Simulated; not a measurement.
# La3Dy, r2SCAN +U: a self-consistent calculation at fixed positions

Program: an electronic-structure code (development build), plane waves with its own PAW datasets. The cell is a known structure type with other elements put in, at an estimated volume. It was generated, and needn't be a real material.

## Input

Lengths are in Å, energies in eV and positions fractional. Keys for the starting density, mixing and convergence are left out.

```yaml
crystal:
  lattice:
    - [4.905989, 0.0, 0.0]
    - [0.0, 4.905989, 0.0]
    - [0.0, 0.0, 4.905989]
  symmetry: { detect: false, time_reversal: true }
  atoms:
    - { symbol: La, position: [0.0, 0.5, 0.5] }
    - { symbol: La, position: [0.5, 0.0, 0.5] }
    - { symbol: La, position: [0.5, 0.5, 0.0] }
    - { symbol: Dy, position: [0.0, 0.0, 0.0] }
kpoints:
  mp_grid: { grid: [4, 4, 4], shift: [0.5, 0.5, 0.5] }
magnetization:
  spin_polarized: false
scf:
  occupations: { method: fermi_dirac }
hamiltonian:
  pseudopotentials: { kind: paw }
  xc: r2scan
  hubbard:
    projectors: all-electron-ortho-atomic
    sites: [{ species: Dy, l: f, u_eff: 3.76 }]
basis:
  ecutwfc: 500
```

## Result

- Free energy: -29405.7543 eV per cell, -7351.4386 eV per atom (its zero depends on the PAW datasets)
- Energy extrapolated to zero smearing: -29405.6677 eV per cell
- Valence electrons: 53
- k-points at the start of the run: 32
- Spin: not polarised

Electrons near each atom are the smooth valence density's integral over a sphere (radii in Å: La 1.40, Dy 1.40). The spheres may overlap, only waves up to 11 Å⁻¹ are summed, and the values aren't ionic charges.

| Atom | Electrons |
|---|---|
| La 1 | 8.42 |
| La 2 | 8.42 |
| La 3 | 8.42 |
| Dy 4 | 18.03 |

Eigenvalues of the Hubbard occupation matrices (for one spin):

- Dy 4 4f: 0.00 0.00 0.86 0.99 0.99 0.99 1.00

Long-wave Fourier components of the smooth valence density, as its integral over the cell times exp(-iG·r), in electrons:

| h k l | d, Å | Re | Im |
|---|---|---|---|
| 0 0 1 | 4.906 | 9.12 | 0.00 |
| 0 1 0 | 4.906 | 9.12 | 0.00 |
| 1 0 0 | 4.906 | 9.12 | 0.00 |
| 0 1 1 | 3.469 | 8.94 | 0.00 |
| 0 1 -1 | 3.469 | 8.94 | 0.00 |
| 1 0 1 | 3.469 | 8.94 | 0.00 |
| 1 0 -1 | 3.469 | 8.94 | 0.00 |
| 1 1 0 | 3.469 | 8.94 | 0.00 |
| 1 -1 0 | 3.469 | 8.94 | 0.00 |
| 1 1 1 | 2.833 | 22.7 | 0.00 |
| 1 1 -1 | 2.833 | 22.7 | 0.00 |
| 1 -1 1 | 2.833 | 22.7 | 0.00 |
| 1 -1 -1 | 2.833 | 22.7 | 0.00 |
| 0 0 2 | 2.453 | 18.6 | 0.00 |

This state isn't known to be the ground state.
